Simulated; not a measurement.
# P3Mg3La3, PBE: a self-consistent calculation at fixed positions

Program: an electronic-structure code (development build), plane waves with its own PAW datasets. The cell is a known structure type with other elements put in, then strained and with its atoms displaced. It was generated, and needn't be a real material.

## Input

Lengths are in Å, energies in eV and positions fractional. Keys for the starting density, mixing and convergence are left out.

```yaml
crystal:
  lattice:
    - [7.483244, 0.013143, 0.092675]
    - [-3.73024, 6.507559, 0.015939]
    - [0.056029, 0.043475, 4.547425]
  atoms:
    - { symbol: P, position: [0.301076, 0.683941, 0.547859] }
    - { symbol: P, position: [0.660577, 0.338971, 0.518436] }
    - { symbol: P, position: [0.968175, 0.991713, 0.045896] }
    - { symbol: Mg, position: [0.24867, 0.052437, 0.495627] }
    - { symbol: Mg, position: [0.77872, 0.742709, 0.577458] }
    - { symbol: Mg, position: [0.04918, 0.246395, 0.53827] }
    - { symbol: La, position: [0.619065, 0.004252, 0.997198] }
    - { symbol: La, position: [0.455245, 0.398295, 0.908517] }
    - { symbol: La, position: [0.939307, 0.587134, 0.959253] }
kpoints:
  mp_grid: { grid: [3, 3, 4], shift: [0.5, 0.5, 0.0] }
magnetization:
  spin_polarized: false
scf:
  occupations: { method: cold, width: 0.0187 }
  lower_state_search: "off"
hamiltonian:
  pseudopotentials: { kind: paw }
  xc: pbe
basis:
  ecutwfc: 420
```

## Result

- Free energy: -26792.1727 eV per cell, -2976.9081 eV per atom (its zero depends on the PAW datasets)
- Energy extrapolated to zero smearing: -26792.1729 eV per cell
- Valence electrons: 78
- k-points at the start of the run: 19
- Spin: not polarised

Electrons near each atom are the smooth valence density's integral over a sphere (radii in Å: P 1.39, Mg 1.40, La 1.40). The spheres may overlap, only waves up to 11 Å⁻¹ are summed, and the values aren't ionic charges.

| Atom | Electrons |
|---|---|
| P 1 | 4.26 |
| P 2 | 4.68 |
| P 3 | 4.49 |
| Mg 4 | 9.01 |
| Mg 5 | 9.14 |
| Mg 6 | 8.97 |
| La 7 | 8.26 |
| La 8 | 8.46 |
| La 9 | 8.35 |

Long-wave Fourier components of the smooth valence density, as its integral over the cell times exp(-iG·r), in electrons:

| h k l | d, Å | Re | Im |
|---|---|---|---|
| 0 1 0 | 6.513 | 2.90 | -3.29 |
| 1 0 0 | 6.497 | 4.26 | 4.15 |
| 1 -1 0 | 6.479 | 10.5 | -6.61 |
| 0 0 1 | 4.546 | -8.07 | 11.8 |
| 1 0 1 | 3.780 | -9.69 | 8.13 |
| 0 1 1 | 3.761 | -6.13 | -1.98 |
| 1 1 0 | 3.761 | -10.4 | -3.52 |
| 1 -2 0 | 3.750 | -3.44 | 4.74 |
| 1 -1 1 | 3.742 | -8.15 | 5.10 |
| 2 -1 0 | 3.741 | 1.61 | 2.83 |
| 1 -1 -1 | 3.701 | -10.0 | -4.01 |
| 0 1 -1 | 3.695 | -3.78 | 8.28 |
| 1 0 -1 | 3.672 | -4.88 | 8.85 |
| 0 2 0 | 3.257 | -1.27 | -4.92 |

This state isn't known to be the ground state.
